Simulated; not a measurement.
# Cr2N2S4Nd2, r2SCAN: a self-consistent calculation at fixed positions

Program: an electronic-structure code (development build), plane waves with its own PAW datasets. The cell is a known structure type with other elements put in, at an estimated volume. It was generated, and needn't be a real material.

## Input

Lengths are in Å, energies in eV and positions fractional. Keys for the starting density, mixing and convergence are left out.

```yaml
crystal:
  lattice:
    - [0.0, 0.0, 3.707155]
    - [0.027819, -7.969827, 0.0]
    - [5.772858, 0.0, 1.853577]
  atoms:
    - { symbol: Cr, position: [0.5, 0.5, 0.0] }
    - { symbol: Cr, position: [0.0, 0.0, 0.0] }
    - { symbol: "N", position: [0.834, 0.939, 0.332] }
    - { symbol: "N", position: [0.166, 0.061, 0.668] }
    - { symbol: S, position: [0.5444, 0.8014, 0.9112] }
    - { symbol: S, position: [0.4556, 0.1986, 0.0888] }
    - { symbol: Nd, position: [0.26579, 0.79306, 0.46842] }
    - { symbol: Nd, position: [0.73421, 0.20694, 0.53158] }
    - { symbol: S, position: [0.8634, 0.5303, 0.2732] }
    - { symbol: S, position: [0.1366, 0.4697, 0.7268] }
kpoints:
  mp_grid: { grid: [5, 3, 3], shift: [0.0, 0.5, 0.0] }
magnetization:
  spin_polarized: false
scf:
  occupations: { method: fermi_dirac }
  lower_state_search: standard
hamiltonian:
  pseudopotentials: { kind: paw }
  xc: r2scan
basis:
  ecutwfc: 500
```

## Result

- Free energy: -25854.1437 eV per cell, -2585.4144 eV per atom (its zero depends on the PAW datasets)
- Energy extrapolated to zero smearing: -25853.6843 eV per cell
- Valence electrons: 90
- k-points at the start of the run: 23
- Spin: not polarised

Electrons near each atom are the smooth valence density's integral over a sphere (radii in Å: Cr 1.40, N 1.02, S 1.32, Nd 1.40). The spheres may overlap, only waves up to 11 Å⁻¹ are summed, and the values aren't ionic charges.

| Atom | Electrons |
|---|---|
| Cr 1 | 13.29 |
| Cr 2 | 13.58 |
| N 3 | 4.84 |
| N 4 | 4.84 |
| S 5 | 5.37 |
| S 6 | 5.37 |
| Nd 7 | 11.54 |
| Nd 8 | 11.54 |
| S 9 | 5.38 |
| S 10 | 5.38 |

Long-wave Fourier components of the smooth valence density, as its integral over the cell times exp(-iG·r), in electrons:

| h k l | d, Å | Re | Im |
|---|---|---|---|
| 0 1 0 | 7.970 | 8.29 | 0.00 |
| 0 0 1 | 5.773 | 5.35 | 0.00 |
| 0 1 1 | 4.683 | -1.76 | 0.00 |
| 0 1 -1 | 4.668 | -9.49 | 0.00 |
| 0 2 0 | 3.985 | 13.7 | 0.00 |
| 1 0 0 | 3.530 | 0.36 | 0.00 |
| 1 0 1 | 3.530 | 0.35 | 0.00 |
| 0 2 1 | 3.285 | 25.9 | 0.00 |
| 0 2 -1 | 3.274 | 22.3 | 0.00 |
| 1 1 1 | 3.229 | 8.09 | 0.00 |
| 1 -1 0 | 3.229 | 8.09 | 0.00 |
| 1 1 0 | 3.226 | 25.7 | 0.00 |
| 1 -1 1 | 3.226 | 25.7 | 0.00 |
| 0 0 2 | 2.886 | 23.6 | 0.00 |

This state isn't known to be the ground state.
